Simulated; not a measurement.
# Tl4Sn2, a composed functional: a self-consistent calculation at fixed positions

Program: an electronic-structure code (development build), plane waves with its own PAW datasets. The cell is a known structure type with other elements put in, at an estimated volume. It was generated, and needn't be a real material.

## Input

Lengths are in Å, energies in eV and positions fractional. Keys for the starting density, mixing and convergence are left out.

```yaml
crystal:
  lattice:
    - [5.359016, 0.0, 0.0]
    - [-2.679508, 4.641048, 0.0]
    - [0.0, 0.0, 6.564881]
  atoms:
    - { symbol: Tl, position: [0.3333, 0.6667, 0.75] }
    - { symbol: Tl, position: [0.6666, 0.3333, 0.25] }
    - { symbol: Sn, position: [0.3333, 0.6667, 0.25] }
    - { symbol: Sn, position: [0.6666, 0.3333, 0.75] }
    - { symbol: Tl, position: [0.0, 0.0, 0.0] }
    - { symbol: Tl, position: [0.0, 0.0, 0.5] }
kpoints:
  mp_grid: { grid: [2, 2, 2], shift: [0, 0, 0] }
magnetization:
  spin_polarized: false
scf:
  occupations: { method: methfessel_paxton, width: 0.0259 }
hamiltonian:
  pseudopotentials: { kind: paw }
  xc: { preset: r2scan0, exx: 0.244 }
basis:
  ecutwfc: 500
```

## Result

The hybrid ran on the mesh above. Its free energy and density were then corrected to a 4×4×3 mesh, by adding the change that an r2SCAN run showed between the two meshes.

- Free energy: -57900.3553 eV per cell, -9650.0592 eV per atom (its zero depends on the PAW datasets)
- Valence electrons: 80
- k-points at the start of the run: 6
- Spin: not polarised

Electrons near each atom are the smooth valence density's integral over a sphere (radii in Å: Tl 1.40, Sn 1.40). The spheres may overlap, only waves up to 11 Å⁻¹ are summed, and the values aren't ionic charges.

| Atom | Electrons |
|---|---|
| Tl 1 | 11.32 |
| Tl 2 | 11.32 |
| Sn 3 | 12.15 |
| Sn 4 | 12.15 |
| Tl 5 | 11.27 |
| Tl 6 | 11.27 |

Long-wave Fourier components of the smooth valence density, as its integral over the cell times exp(-iG·r), in electrons:

| h k l | d, Å | Re | Im |
|---|---|---|---|
| 0 1 0 | 4.641 | -1.12 | 0.00 |
| 1 0 0 | 4.641 | -1.13 | -0.01 |
| 1 -1 0 | 4.641 | -1.13 | -0.01 |
| 0 1 1 | 3.790 | 1.95 | 0.00 |
| 0 1 -1 | 3.790 | -1.95 | 0.00 |
| 1 0 1 | 3.790 | -1.95 | 0.00 |
| 1 0 -1 | 3.790 | 1.95 | 0.00 |
| 1 -1 1 | 3.790 | 1.95 | 0.00 |
| 1 -1 -1 | 3.790 | -1.95 | 0.00 |
| 0 0 2 | 3.282 | -17.6 | 0.00 |
| 0 1 2 | 2.680 | 25.5 | 0.00 |
| 0 1 -2 | 2.680 | 25.5 | 0.00 |
| 1 0 2 | 2.680 | 25.6 | 0.00 |
| 1 0 -2 | 2.680 | 25.6 | 0.00 |

This state isn't known to be the ground state.
